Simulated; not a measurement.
# Cd2Cu2F8, r2SCAN: a self-consistent calculation at fixed positions

Program: an electronic-structure code (development build), plane waves with its own PAW datasets. The cell is strained, with displaced atoms. It was generated, and needn't be a real material.

## Input

Lengths are in Å, energies in eV and positions fractional. Keys for the starting density, mixing and convergence are left out.

```yaml
crystal:
  lattice:
    - [0.071842, 5.153495, -0.006258]
    - [5.239494, 0.071842, -0.113335]
    - [2.76543, 2.618729, -5.147794]
  atoms:
    - { symbol: Cd, position: [0.255443, 0.258547, 0.503202] }
    - { symbol: Cd, position: [0.754385, 0.757191, 0.490693] }
    - { symbol: Cu, position: [0.500511, 0.996048, 0.001048] }
    - { symbol: Cu, position: [0.999345, 0.512261, 0.988023] }
    - { symbol: F, position: [0.812026, 0.311834, 0.741697] }
    - { symbol: F, position: [0.313725, 0.451443, 0.746585] }
    - { symbol: F, position: [0.45537, 0.942225, 0.747107] }
    - { symbol: F, position: [0.951164, 0.810691, 0.738732] }
    - { symbol: F, position: [0.689356, 0.561309, 0.251771] }
    - { symbol: F, position: [0.195042, 0.69375, 0.259747] }
    - { symbol: F, position: [0.052636, 0.192127, 0.248312] }
    - { symbol: F, position: [0.557835, 0.056519, 0.259768] }
kpoints:
  mp_grid: { grid: [4, 4, 4], shift: [0.0, 0.0, 0.0] }
magnetization:
  spin_polarized: false
scf:
  occupations: { method: fermi_dirac }
  lower_state_search: "off"
hamiltonian:
  pseudopotentials: { kind: paw }
  xc: r2scan
basis:
  ecutwfc: 500
```

## Result

- Free energy: -36278.2661 eV per cell, -3023.1888 eV per atom (its zero depends on the PAW datasets)
- Energy extrapolated to zero smearing: -36278.1435 eV per cell
- Valence electrons: 134
- k-points at the start of the run: 36
- Spin: not polarised

Electrons near each atom are the smooth valence density's integral over a sphere (radii in Å: Cd 1.40, Cu 1.40, F 0.96). The spheres may overlap, only waves up to 11 Å⁻¹ are summed, and the values aren't ionic charges.

| Atom | Electrons |
|---|---|
| Cd 1 | 18.61 |
| Cd 2 | 18.68 |
| Cu 3 | 19.18 |
| Cu 4 | 19.49 |
| F 5 | 6.76 |
| F 6 | 6.76 |
| F 7 | 6.76 |
| F 8 | 6.80 |
| F 9 | 6.76 |
| F 10 | 6.78 |
| F 11 | 6.76 |
| F 12 | 6.76 |

Long-wave Fourier components of the smooth valence density, as its integral over the cell times exp(-iG·r), in electrons:

| h k l | d, Å | Re | Im |
|---|---|---|---|
| 0 0 1 | 5.084 | -1.99 | 0.49 |
| 0 1 1 | 4.738 | 1.11 | -0.46 |
| 1 0 1 | 4.599 | 1.22 | 1.30 |
| 1 0 0 | 4.593 | -0.40 | 0.43 |
| 0 1 0 | 4.574 | -0.11 | 2.24 |
| 1 1 1 | 3.724 | -9.65 | -2.62 |
| 1 -1 0 | 3.622 | -9.32 | 0.56 |
| 1 1 2 | 3.051 | -57.1 | -0.31 |
| 1 -1 -1 | 2.991 | -54.8 | 0.81 |
| 1 1 0 | 2.960 | -54.6 | 2.82 |
| 1 -1 1 | 2.911 | -54.0 | -2.72 |
| 0 1 2 | 2.903 | -2.43 | -1.07 |
| 1 0 2 | 2.834 | -1.35 | 0.95 |
| 1 0 -1 | 2.830 | -1.01 | -1.13 |

This state isn't known to be the ground state.
